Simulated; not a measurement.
# BaThO3, LDA with spin-orbit coupling: a self-consistent calculation at fixed positions

Program: an electronic-structure code (development build), plane waves with its own PAW datasets. The cell matches entry 1010407 of the Crystallography Open Database, at 0.968 times its volume per atom.

## Input

Lengths are in Å, energies in eV and positions fractional. Keys for the starting density, mixing and convergence are left out.

```yaml
crystal:
  lattice:
    - [4.43122165, 0.0, 0.0]
    - [0.0, 4.43122165, 0.0]
    - [0.0, 0.0, 4.43122165]
  atoms:
    - { symbol: Ba, position: [0.0, 0.0, 0.0] }
    - { symbol: Th, position: [0.5, 0.5, 0.5] }
    - { symbol: O, position: [0.5, 0.5, 0.0] }
    - { symbol: O, position: [0.0, 0.5, 0.5] }
    - { symbol: O, position: [0.5, 0.0, 0.5] }
kpoints:
  mp_grid: { grid: [4, 4, 4], shift: [0.5, 0.5, 0.5] }
magnetization:
  noncollinear: true
  spin_orbit: true
scf:
  occupations: { method: gaussian, width: 0.1136 }
hamiltonian:
  pseudopotentials: { kind: paw_fr }
  xc: lda
basis:
  ecutwfc: 420
```

## Result

- Free energy: -20401.1178 eV per cell, -4080.2236 eV per atom (its zero depends on the PAW datasets)
- Energy extrapolated to zero smearing: -20401.1178 eV per cell
- Valence electrons: 40
- k-points at the start of the run: 4
- Spin: spinor wavefunctions, with every site's spin moment under 0.01 μB

Electrons near each atom are the smooth valence density's integral over a sphere (radii in Å: Ba 1.40, Th 1.40, O 0.95). The spheres may overlap, only waves up to 11 Å⁻¹ are summed, and the values aren't ionic charges.

| Atom | Electrons |
|---|---|
| Ba 1 | 7.29 |
| Th 2 | 9.08 |
| O 3 | 5.71 |
| O 4 | 5.71 |
| O 5 | 5.71 |

Long-wave Fourier components of the smooth valence density, as the integral over the cell of the density times exp(-iG·r), in electrons:

| h k l | d, Å | Re | Im |
|---|---|---|---|
| 0 0 1 | 4.431 | -6.62 | 0.00 |
| 0 1 0 | 4.431 | -6.62 | 0.00 |
| 1 0 0 | 4.431 | -6.62 | 0.00 |
| 0 1 1 | 3.133 | 3.34 | 0.00 |
| 0 1 -1 | 3.133 | 3.34 | 0.00 |
| 1 0 1 | 3.133 | 3.34 | 0.00 |
| 1 0 -1 | 3.133 | 3.34 | 0.00 |
| 1 1 0 | 3.133 | 3.34 | 0.00 |
| 1 -1 0 | 3.133 | 3.34 | 0.00 |
| 1 1 1 | 2.558 | 11.7 | 0.00 |
| 1 1 -1 | 2.558 | 11.7 | 0.00 |
| 1 -1 1 | 2.558 | 11.7 | 0.00 |
| 1 -1 -1 | 2.558 | 11.7 | 0.00 |
| 0 0 2 | 2.216 | 13.7 | 0.00 |

This state isn't known to be the ground state.
